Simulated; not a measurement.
# O3H2, BLYP: a self-consistent calculation at fixed positions

Program: an electronic-structure code (development build), plane waves with its own PAW datasets. The system is an isolated atom, molecule or cluster in a periodic box.

## Input

Lengths are in Å, energies in eV and positions fractional. Keys for the starting density, mixing and convergence are left out.

```yaml
crystal:
  lattice:
    - [10.700178, 0.0, 0.0]
    - [0.0, 10.700178, 0.0]
    - [0.0, 0.0, 10.700178]
  atoms:
    - { symbol: O, position: [0.5, 0.5, 0.5] }
    - { symbol: O, position: [0.5, 0.5, 0.626055508] }
    - { symbol: H, position: [0.5, 0.582241623, 0.664372627] }
    - { symbol: O, position: [0.5, 0.5, 0.373944492] }
    - { symbol: H, position: [0.5, 0.582241623, 0.335627373] }
kpoints:
  mp_grid: { grid: [1, 1, 1], shift: [0.0, 0.0, 0.0] }
magnetization:
  spin_polarized: false
scf:
  occupations: { method: fermi_dirac, width: 0.045 }
  lower_state_search: "off"
hamiltonian:
  pseudopotentials: { kind: paw }
  xc: blyp
basis:
  ecutwfc: 420
```

## Result

- Free energy: -1728.3284 eV per cell, -345.6657 eV per atom (its zero depends on the PAW datasets)
- Energy extrapolated to zero smearing: -1728.2713 eV per cell
- Valence electrons: 20
- k-points at the start of the run: 1
- Spin: not polarised

Electrons near each atom are the smooth valence density's integral over a sphere (radii in Å: O 0.95, H 0.66). The spheres may overlap, only waves up to 11 Å⁻¹ are summed, and the values aren't ionic charges.

| Atom | Electrons |
|---|---|
| O 1 | 6.05 |
| O 2 | 5.90 |
| H 3 | 1.05 |
| O 4 | 5.90 |
| H 5 | 1.05 |

Long-wave Fourier components of the smooth valence density, as its integral over the cell times exp(-iG·r), in electrons:

| h k l | d, Å | Re | Im |
|---|---|---|---|
| 0 0 1 | 10.700 | -15.1 | 0.00 |
| 0 1 0 | 10.700 | -19.2 | 0.63 |
| 1 0 0 | 10.700 | -19.4 | 0.00 |
| 0 1 1 | 7.566 | 14.5 | -0.31 |
| 0 1 -1 | 7.566 | 14.5 | -0.31 |
| 1 0 1 | 7.566 | 14.6 | 0.00 |
| 1 0 -1 | 7.566 | 14.6 | 0.00 |
| 1 1 0 | 7.566 | 18.6 | -0.61 |
| 1 -1 0 | 7.566 | 18.6 | 0.61 |
| 1 1 1 | 6.178 | -14.1 | 0.30 |
| 1 1 -1 | 6.178 | -14.1 | 0.30 |
| 1 -1 1 | 6.178 | -14.1 | -0.30 |
| 1 -1 -1 | 6.178 | -14.1 | -0.30 |
| 0 0 2 | 5.350 | 4.54 | 0.00 |

This state isn't known to be the ground state.
